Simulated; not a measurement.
# CsCdBr3, r2SCAN: a self-consistent calculation at fixed positions

Program: an electronic-structure code (development build), plane waves with its own PAW datasets. The cell matches entry 1010122 of the Crystallography Open Database, at 0.986 times its volume per atom.

## Input

Lengths are in Å, energies in eV and positions fractional. Keys for the starting density, mixing and convergence are left out.

```yaml
crystal:
  lattice:
    - [5.30493091, 0.0, 0.0]
    - [0.0, 5.30493091, 0.0]
    - [0.0, 0.0, 5.30493091]
  atoms:
    - { symbol: Cs, position: [0.0, 0.0, 0.0] }
    - { symbol: Cd, position: [0.5, 0.5, 0.5] }
    - { symbol: Br, position: [0.0, 0.5, 0.5] }
    - { symbol: Br, position: [0.5, 0.0, 0.5] }
    - { symbol: Br, position: [0.5, 0.5, 0.0] }
kpoints:
  mp_grid: { grid: [4, 4, 4], shift: [0.5, 0.5, 0.5] }
magnetization:
  spin_polarized: false
scf:
  occupations: { method: gaussian, width: 0.011 }
  lower_state_search: "off"
hamiltonian:
  pseudopotentials: { kind: paw }
  xc: r2scan
basis:
  ecutwfc: 500
```

## Result

- Free energy: -22339.7700 eV per cell, -4467.9540 eV per atom (its zero depends on the PAW datasets)
- Energy extrapolated to zero smearing: -22339.7700 eV per cell
- Valence electrons: 50
- k-points at the start of the run: 4
- Spin: not polarised

Electrons near each atom are the smooth valence density's integral over a sphere (radii in Å: Cs 1.40, Cd 1.40, Br 1.40). The spheres may overlap, only waves up to 11 Å⁻¹ are summed, and the values aren't ionic charges.

| Atom | Electrons |
|---|---|
| Cs 1 | 6.69 |
| Cd 2 | 18.71 |
| Br 3 | 6.19 |
| Br 4 | 6.19 |
| Br 5 | 6.19 |

Long-wave Fourier components of the smooth valence density, as the integral over the cell of the density times exp(-iG·r), in electrons:

| h k l | d, Å | Re | Im |
|---|---|---|---|
| 0 0 1 | 5.305 | -16.4 | 0.00 |
| 0 1 0 | 5.305 | -16.4 | 0.00 |
| 1 0 0 | 5.305 | -16.4 | 0.00 |
| 0 1 1 | 3.751 | 15.4 | 0.00 |
| 0 1 -1 | 3.751 | 15.4 | 0.00 |
| 1 0 1 | 3.751 | 15.4 | 0.00 |
| 1 0 -1 | 3.751 | 15.4 | 0.00 |
| 1 1 0 | 3.751 | 15.4 | 0.00 |
| 1 -1 0 | 3.751 | 15.4 | 0.00 |
| 1 1 1 | 3.063 | -1.48 | 0.00 |
| 1 1 -1 | 3.063 | -1.48 | 0.00 |
| 1 -1 1 | 3.063 | -1.48 | 0.00 |
| 1 -1 -1 | 3.063 | -1.48 | 0.00 |
| 0 0 2 | 2.652 | 21.2 | 0.00 |

This state isn't known to be the ground state.
